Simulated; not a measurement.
# F3RbCa, PBE: a self-consistent calculation at fixed positions

Program: an electronic-structure code (development build), plane waves with its own PAW datasets. The cell is strained, with displaced atoms. It was generated, and needn't be a real material.

## Input

Lengths are in Å, energies in eV and positions fractional. Keys for the starting density, mixing and convergence are left out.

```yaml
crystal:
  lattice:
    - [4.556488, 0.043259, 0.012129]
    - [0.043259, 4.430715, -0.035304]
    - [0.012129, -0.035304, 4.5348]
  atoms:
    - { symbol: F, position: [0.00142, 0.480195, 0.507065] }
    - { symbol: F, position: [0.503235, 0.981598, 0.485924] }
    - { symbol: F, position: [0.504893, 0.482946, 0.049512] }
    - { symbol: Rb, position: [0.992318, 0.006168, 0.979509] }
    - { symbol: Ca, position: [0.493023, 0.515047, 0.502025] }
kpoints:
  mp_grid: { grid: [4, 4, 4], shift: [0.0, 0.5, 0.5] }
magnetization:
  spin_polarized: false
scf:
  occupations: { method: fermi_dirac }
  lower_state_search: "off"
hamiltonian:
  pseudopotentials: { kind: paw }
  xc: pbe
basis:
  ecutwfc: 420
```

## Result

- Free energy: -7517.9278 eV per cell, -1503.5856 eV per atom (its zero depends on the PAW datasets)
- Energy extrapolated to zero smearing: -7517.9278 eV per cell
- Valence electrons: 40
- k-points at the start of the run: 32
- Spin: not polarised

Electrons near each atom are the smooth valence density's integral over a sphere (radii in Å: F 0.96, Rb 1.40, Ca 1.40). The spheres may overlap, only waves up to 11 Å⁻¹ are summed, and the values aren't ionic charges.

| Atom | Electrons |
|---|---|
| F 1 | 6.70 |
| F 2 | 6.72 |
| F 3 | 6.72 |
| Rb 4 | 7.44 |
| Ca 5 | 8.78 |

Long-wave Fourier components of the smooth valence density, as the integral over the cell of the density times exp(-iG·r), in electrons:

| h k l | d, Å | Re | Im |
|---|---|---|---|
| 1 0 0 | 4.556 | -7.68 | 0.25 |
| 0 0 1 | 4.534 | -8.03 | -1.40 |
| 0 1 0 | 4.430 | -7.59 | -0.30 |
| 1 0 1 | 3.223 | 5.03 | 3.64 |
| 1 1 0 | 3.207 | 4.77 | -1.03 |
| 1 0 -1 | 3.205 | 4.91 | -2.46 |
| 0 1 -1 | 3.194 | 5.05 | -2.77 |
| 1 -1 0 | 3.146 | 4.59 | 1.95 |
| 0 1 1 | 3.144 | 4.77 | 0.22 |
| 1 1 -1 | 2.628 | 13.3 | 2.57 |
| 1 1 1 | 2.609 | 13.4 | 0.90 |
| 1 -1 1 | 2.603 | 13.0 | -3.26 |
| 1 -1 -1 | 2.567 | 13.3 | -1.60 |
| 2 0 0 | 2.278 | 20.6 | 0.08 |

This state isn't known to be the ground state.
